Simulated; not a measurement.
# O2Cl2Ti2, a composed functional: a self-consistent calculation at fixed positions

Program: an electronic-structure code (development build), plane waves with its own PAW datasets. The cell is strained, with displaced atoms. It was generated, and needn't be a real material.

## Input

Lengths are in Å, energies in eV and positions fractional. Keys for the starting density, mixing and convergence are left out.

```yaml
crystal:
  lattice:
    - [3.810202, 0.074163, -0.020239]
    - [0.065838, 3.38249, -0.159511]
    - [-0.043006, -0.381811, 7.866394]
  atoms:
    - { symbol: O, position: [0.789528, 0.740652, 0.947434] }
    - { symbol: O, position: [0.234652, 0.251391, 0.054168] }
    - { symbol: Cl, position: [0.247146, 0.22439, 0.659422] }
    - { symbol: Cl, position: [0.752928, 0.736107, 0.32863] }
    - { symbol: Ti, position: [0.262436, 0.769002, 0.878678] }
    - { symbol: Ti, position: [0.726838, 0.25485, 0.116035] }
kpoints:
  mp_grid: { grid: [5, 5, 3], shift: [0.0, 0.5, 0.0] }
magnetization:
  spin_polarized: false
scf:
  occupations: { method: fermi_dirac }
  lower_state_search: "off"
hamiltonian:
  pseudopotentials: { kind: paw }
  xc: { exchange: { slater: 0.26, rpbe: 0.74 }, correlation: vwn5 }
basis:
  ecutwfc: 420
```

## Result

- Free energy: -8339.3801 eV per cell, -1389.8967 eV per atom (its zero depends on the PAW datasets)
- Energy extrapolated to zero smearing: -8339.2759 eV per cell
- Valence electrons: 50
- k-points at the start of the run: 38
- Spin: not polarised

Electrons near each atom are the smooth valence density's integral over a sphere (radii in Å: O 0.95, Cl 1.28, Ti 1.40). The spheres may overlap, only waves up to 11 Å⁻¹ are summed, and the values aren't ionic charges.

| Atom | Electrons |
|---|---|
| O 1 | 5.79 |
| O 2 | 5.80 |
| Cl 3 | 6.29 |
| Cl 4 | 6.33 |
| Ti 5 | 11.36 |
| Ti 6 | 11.44 |

Long-wave Fourier components of the smooth valence density, as its integral over the cell times exp(-iG·r), in electrons:

| h k l | d, Å | Re | Im |
|---|---|---|---|
| 0 0 1 | 7.840 | 20.4 | -0.03 |
| 0 0 2 | 3.920 | 4.79 | -0.40 |
| 1 0 0 | 3.808 | 0.01 | -0.20 |
| 1 0 -1 | 3.436 | -14.6 | -0.28 |
| 1 0 1 | 3.414 | 14.9 | 0.87 |
| 0 1 0 | 3.369 | 0.64 | -0.04 |
| 0 1 -1 | 3.208 | 6.74 | -1.52 |
| 0 1 1 | 2.994 | -6.62 | 1.47 |
| 1 0 -2 | 2.742 | -1.98 | -0.83 |
| 1 0 2 | 2.720 | 3.86 | 0.84 |
| 0 1 -2 | 2.684 | 23.3 | -1.01 |
| 0 0 3 | 2.613 | 2.04 | 0.18 |
| 1 1 0 | 2.572 | -0.81 | -0.81 |
| 1 1 -1 | 2.503 | 3.04 | 0.08 |

This state isn't known to be the ground state.
